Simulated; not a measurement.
# Au, r2SCAN: a self-consistent calculation at fixed positions

Program: an electronic-structure code (development build), plane waves with its own PAW datasets. The cell is a known structure type with other elements put in, at an estimated volume. It was generated, and needn't be a real material.

## Input

Lengths are in Å, energies in eV and positions fractional. Keys for the starting density, mixing and convergence are left out.

```yaml
crystal:
  lattice:
    - [0.0, 2.057133, 2.057133]
    - [2.057133, 0.0, 2.057133]
    - [2.057133, 2.057133, 0.0]
  atoms:
    - { symbol: Au, position: [0.0, 0.0, 0.0] }
kpoints:
  mp_grid: { grid: [7, 7, 7], shift: [0.0, 0.0, 0.0] }
magnetization:
  spin_polarized: false
scf:
  occupations: { method: fermi_dirac }
  lower_state_search: "off"
hamiltonian:
  pseudopotentials: { kind: paw }
  xc: r2scan
basis:
  ecutwfc: 500
```

## Result

- Free energy: -13163.5661 eV per cell, -13163.5661 eV per atom (its zero depends on the PAW datasets)
- Energy extrapolated to zero smearing: -13163.5647 eV per cell
- Valence electrons: 19
- k-points at the start of the run: 20
- Spin: not polarised

Electrons near each atom are the smooth valence density's integral over a sphere (radii in Å: Au 1.40). The spheres may overlap, only waves up to 11 Å⁻¹ are summed, and the values aren't ionic charges.

| Atom | Electrons |
|---|---|
| Au 1 | 17.87 |

Long-wave Fourier components of the smooth valence density, as its integral over the cell times exp(-iG·r), in electrons:

| h k l | d, Å | Re | Im |
|---|---|---|---|
| 0 0 1 | 2.375 | 9.14 | 0.00 |
| 0 1 0 | 2.375 | 9.14 | 0.00 |
| 1 0 0 | 2.375 | 9.14 | 0.00 |
| 1 1 1 | 2.375 | 9.14 | 0.00 |
| 0 1 1 | 2.057 | 7.42 | 0.00 |
| 1 0 1 | 2.057 | 7.42 | 0.00 |
| 1 1 0 | 2.057 | 7.42 | 0.00 |
| 0 1 -1 | 1.455 | 3.47 | 0.00 |
| 1 0 -1 | 1.455 | 3.47 | 0.00 |
| 1 1 2 | 1.455 | 3.47 | 0.00 |
| 1 2 1 | 1.455 | 3.47 | 0.00 |
| 1 -1 0 | 1.455 | 3.47 | 0.00 |
| 2 1 1 | 1.455 | 3.47 | 0.00 |
| 1 1 -1 | 1.240 | 1.96 | 0.00 |

This state isn't known to be the ground state.
